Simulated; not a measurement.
# Si2Ca2, a composed functional: a self-consistent calculation at fixed positions

Program: an electronic-structure code (development build), plane waves with its own PAW datasets. The cell is a known structure type with other elements put in, at an estimated volume. It was generated, and needn't be a real material.

## Input

Lengths are in Å, energies in eV and positions fractional. Keys for the starting density, mixing and convergence are left out.

```yaml
crystal:
  lattice:
    - [4.667093, 0.0, 0.0]
    - [2.333547, -5.486691, 0.0]
    - [0.0, 0.0, -4.087003]
  atoms:
    - { symbol: Si, position: [0.425, 0.15, 0.75] }
    - { symbol: Si, position: [0.575, 0.85, 0.25] }
    - { symbol: Ca, position: [0.132, 0.736, 0.75] }
    - { symbol: Ca, position: [0.868, 0.264, 0.25] }
kpoints:
  mp_grid: { grid: [3, 2, 3], shift: [0, 0, 0] }
magnetization:
  spin_polarized: false
scf:
  occupations: { method: fermi_dirac, width: 0.1073 }
hamiltonian:
  pseudopotentials: { kind: paw }
  xc:
    exchange: pbe
    correlation: pbe
    exx: { coeff: 0.167, omega: 0.279 }
basis:
  ecutwfc: 420
```

## Result

The hybrid ran on the mesh above. Its free energy and density were then corrected to a 4×4×5 mesh, by adding the change that a PBE run showed between the two meshes.

- Free energy: -4908.9238 eV per cell, -1227.2310 eV per atom (its zero depends on the PAW datasets)
- Valence electrons: 28
- k-points at the start of the run: 8
- Spin: not polarised

Electrons near each atom are the smooth valence density's integral over a sphere (radii in Å: Si 1.40, Ca 1.40). The spheres may overlap, only waves up to 11 Å⁻¹ are summed, and the values aren't ionic charges.

| Atom | Electrons |
|---|---|
| Si 1 | 3.15 |
| Si 2 | 3.15 |
| Ca 3 | 8.39 |
| Ca 4 | 8.39 |

Long-wave Fourier components of the smooth valence density, as its integral over the cell times exp(-iG·r), in electrons:

| h k l | d, Å | Re | Im |
|---|---|---|---|
| 0 1 0 | 5.487 | 1.94 | 0.00 |
| 1 0 0 | 4.295 | 5.78 | 0.00 |
| 1 1 0 | 4.295 | 5.77 | 0.00 |
| 0 1 1 | 3.278 | -9.51 | 0.00 |
| 0 1 -1 | 3.278 | 9.51 | 0.00 |
| 1 0 1 | 2.961 | 9.10 | 0.00 |
| 1 0 -1 | 2.961 | -9.10 | 0.00 |
| 1 1 1 | 2.961 | -9.10 | 0.00 |
| 1 1 -1 | 2.961 | 9.10 | 0.00 |
| 1 2 0 | 2.879 | -8.83 | 0.00 |
| 1 -1 0 | 2.879 | -8.83 | 0.00 |
| 0 2 0 | 2.743 | -10.8 | 0.00 |
| 1 2 1 | 2.354 | -5.96 | 0.00 |
| 1 2 -1 | 2.354 | 5.96 | 0.00 |

This state isn't known to be the ground state.
